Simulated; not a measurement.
# La2Ir2Si2, a composed functional: a self-consistent calculation at fixed positions

Program: an electronic-structure code (development build), plane waves with its own PAW datasets. The cell is a known structure type with other elements put in, at an estimated volume. It was generated, and needn't be a real material.

## Input

Lengths are in Å, energies in eV and positions fractional. Keys for the starting density, mixing and convergence are left out.

```yaml
crystal:
  lattice:
    - [4.270035, 0.0, 0.0]
    - [-2.135017, 3.69796, 0.0]
    - [0.0, 0.0, 8.163625]
  atoms:
    - { symbol: La, position: [0.0, 0.0, 0.0] }
    - { symbol: La, position: [0.0, 0.0, 0.5] }
    - { symbol: Ir, position: [0.3333, 0.6667, 0.25] }
    - { symbol: Ir, position: [0.6666, 0.3333, 0.75] }
    - { symbol: Si, position: [0.3333, 0.6667, 0.75] }
    - { symbol: Si, position: [0.6666, 0.3333, 0.25] }
kpoints:
  mp_grid: { grid: [5, 5, 3], shift: [0.0, 0.0, 0.5] }
magnetization:
  spin_polarized: false
scf:
  occupations: { method: fermi_dirac }
  lower_state_search: "off"
hamiltonian:
  pseudopotentials: { kind: paw }
  xc: { exchange: r2scan, correlation: pbesol }
basis:
  ecutwfc: 500
```

## Result

- Free energy: -37761.7712 eV per cell, -6293.6285 eV per atom (its zero depends on the PAW datasets)
- Energy extrapolated to zero smearing: -37761.6799 eV per cell
- Valence electrons: 64
- k-points at the start of the run: 18
- Spin: not polarised

Electrons near each atom are the smooth valence density's integral over a sphere (radii in Å: La 1.40, Ir 1.40, Si 1.40). The spheres may overlap, only waves up to 11 Å⁻¹ are summed, and the values aren't ionic charges.

| Atom | Electrons |
|---|---|
| La 1 | 8.23 |
| La 2 | 8.23 |
| Ir 3 | 16.12 |
| Ir 4 | 16.12 |
| Si 5 | 3.64 |
| Si 6 | 3.64 |

Long-wave Fourier components of the smooth valence density, as the integral over the cell of the density times exp(-iG·r), in electrons:

| h k l | d, Å | Re | Im |
|---|---|---|---|
| 0 0 2 | 4.082 | -17.4 | 0.00 |
| 0 1 0 | 3.698 | -2.81 | 0.00 |
| 1 0 0 | 3.698 | -2.82 | 0.00 |
| 1 -1 0 | 3.698 | -2.82 | 0.00 |
| 0 1 1 | 3.369 | 16.7 | 0.00 |
| 0 1 -1 | 3.369 | -16.7 | 0.00 |
| 1 0 1 | 3.369 | -16.7 | -0.01 |
| 1 0 -1 | 3.369 | 16.7 | 0.01 |
| 1 -1 1 | 3.369 | 16.7 | 0.01 |
| 1 -1 -1 | 3.369 | -16.7 | -0.01 |
| 0 1 2 | 2.740 | 16.6 | 0.00 |
| 0 1 -2 | 2.740 | 16.6 | 0.00 |
| 1 0 2 | 2.740 | 16.6 | 0.00 |
| 1 0 -2 | 2.740 | 16.6 | 0.00 |

This state isn't known to be the ground state.
